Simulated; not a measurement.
# Os2Si2La, r2SCAN0: a self-consistent calculation at fixed positions

Program: an electronic-structure code (development build), plane waves with its own PAW datasets. The cell matches entry 1538243 of the Crystallography Open Database, at 0.989 times its volume per atom.

## Input

Lengths are in Å, energies in eV and positions fractional. Keys for the starting density, mixing and convergence are left out.

```yaml
crystal:
  lattice:
    - [0.0, 4.184159, 0.0]
    - [4.184159, 0.0, 0.0]
    - [2.092079, 2.092079, -5.012073]
  atoms:
    - { symbol: Os, position: [0.75, 0.25, 0.5] }
    - { symbol: Os, position: [0.25, 0.75, 0.5] }
    - { symbol: Si, position: [0.375, 0.375, 0.25] }
    - { symbol: Si, position: [0.625, 0.625, 0.75] }
    - { symbol: La, position: [0.0, 0.0, 0.0] }
kpoints:
  mp_grid: { grid: [3, 3, 3], shift: [0, 0, 0] }
magnetization:
  spin_polarized: false
scf:
  occupations: { method: gaussian, width: 0.0408 }
hamiltonian:
  pseudopotentials: { kind: paw }
  xc: r2scan0
basis:
  ecutwfc: 500
```

## Result

The hybrid ran on the mesh above. Its free energy and density were then corrected to a 5×5×4 mesh, by adding the change that an r2SCAN run showed between the two meshes.

- Free energy: -30333.4222 eV per cell, -6066.6844 eV per atom (its zero depends on the PAW datasets)
- Valence electrons: 51
- k-points at the start of the run: 6
- Spin: not polarised

Electrons near each atom are the smooth valence density's integral over a sphere (radii in Å: Os 1.40, Si 1.40, La 1.40). The spheres may overlap, only waves up to 11 Å⁻¹ are summed, and the values aren't ionic charges.

| Atom | Electrons |
|---|---|
| Os 1 | 15.09 |
| Os 2 | 15.09 |
| Si 3 | 3.97 |
| Si 4 | 3.97 |
| La 5 | 8.21 |

Long-wave Fourier components of the smooth valence density, as its integral over the cell times exp(-iG·r), in electrons:

| h k l | d, Å | Re | Im |
|---|---|---|---|
| 0 0 1 | 5.012 | -18.7 | 0.00 |
| 0 1 1 | 3.861 | 3.09 | 0.00 |
| 1 0 1 | 3.861 | 3.09 | 0.00 |
| 0 1 0 | 3.861 | 3.09 | 0.00 |
| 1 0 0 | 3.861 | 3.09 | 0.00 |
| 1 1 1 | 2.959 | -12.1 | 0.00 |
| 1 -1 0 | 2.959 | -12.1 | 0.00 |
| 0 1 -1 | 2.611 | 3.96 | 0.00 |
| 1 0 -1 | 2.611 | 3.96 | 0.00 |
| 0 1 2 | 2.611 | 3.96 | 0.00 |
| 1 0 2 | 2.611 | 3.96 | 0.00 |
| 1 1 0 | 2.548 | 17.8 | 0.00 |
| 1 1 2 | 2.548 | 17.8 | 0.00 |
| 1 -1 1 | 2.548 | 17.8 | 0.00 |

This state isn't known to be the ground state.
